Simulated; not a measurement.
# Ba2CaTeO6, B3LYP: a self-consistent calculation at fixed positions

Program: an electronic-structure code (development build), plane waves with its own PAW datasets. The cell is strained, with displaced atoms. It was generated, and needn't be a real material.

## Input

Lengths are in Å, energies in eV and positions fractional. Keys for the starting density, mixing and convergence are left out.

```yaml
crystal:
  lattice:
    - [-0.025129, 4.322796, 4.227292]
    - [4.2914, 0.010697, 4.191465]
    - [4.312628, 4.308198, -0.010531]
  atoms:
    - { symbol: Ba, position: [0.26191, 0.205381, 0.211699] }
    - { symbol: Ba, position: [0.767385, 0.725975, 0.755593] }
    - { symbol: Ca, position: [0.008603, 0.005146, 0.984899] }
    - { symbol: Te, position: [0.475742, 0.530792, 0.498796] }
    - { symbol: O, position: [0.718336, 0.288877, 0.271447] }
    - { symbol: O, position: [0.263511, 0.745162, 0.262847] }
    - { symbol: O, position: [0.266582, 0.725071, 0.749428] }
    - { symbol: O, position: [0.724323, 0.272481, 0.740009] }
    - { symbol: O, position: [0.258747, 0.233878, 0.753061] }
    - { symbol: O, position: [0.712187, 0.745378, 0.253403] }
kpoints:
  mp_grid: { grid: [2, 2, 2], shift: [0, 0, 0] }
magnetization:
  spin_polarized: false
scf:
  occupations: { method: fermi_dirac }
hamiltonian:
  pseudopotentials: { kind: paw }
  xc: b3lyp
basis:
  ecutwfc: 420
```

## Result

The hybrid ran on the mesh above. Its free energy and density were then corrected to a 4×4×4 mesh, by adding the change that a BLYP run showed between the two meshes.

- Free energy: -24173.0746 eV per cell, -2417.3075 eV per atom (its zero depends on the PAW datasets)
- Valence electrons: 82
- k-points at the start of the run: 8
- Spin: not polarised

Electrons near each atom are the smooth valence density's integral over a sphere (radii in Å: Ba 1.40, Ca 1.40, Te 1.40, O 0.95). The spheres may overlap, only waves up to 11 Å⁻¹ are summed, and the values aren't ionic charges.

| Atom | Electrons |
|---|---|
| Ba 1 | 7.37 |
| Ba 2 | 7.32 |
| Ca 3 | 8.84 |
| Te 4 | 14.80 |
| O 5 | 5.68 |
| O 6 | 5.77 |
| O 7 | 5.76 |
| O 8 | 5.67 |
| O 9 | 5.70 |
| O 10 | 5.77 |

Long-wave Fourier components of the smooth valence density, as its integral over the cell times exp(-iG·r), in electrons:

| h k l | d, Å | Re | Im |
|---|---|---|---|
| 1 0 0 | 4.970 | -9.02 | -2.51 |
| 0 0 1 | 4.948 | -4.55 | 0.85 |
| 1 1 1 | 4.931 | -11.1 | -0.19 |
| 0 1 0 | 4.915 | -6.39 | 2.30 |
| 0 1 1 | 4.314 | 19.3 | -4.22 |
| 1 0 1 | 4.310 | 18.3 | 2.27 |
| 1 1 0 | 4.214 | 18.4 | -4.25 |
| 1 -1 0 | 3.050 | 12.6 | -0.56 |
| 1 1 2 | 3.048 | 12.2 | 5.05 |
| 1 0 -1 | 3.031 | 12.7 | -2.48 |
| 2 1 1 | 3.022 | 13.0 | -0.52 |
| 0 1 -1 | 3.004 | 12.2 | -1.93 |
| 1 2 1 | 2.998 | 12.0 | -1.03 |
| 1 -1 -1 | 2.606 | -1.03 | -3.31 |

This state isn't known to be the ground state.
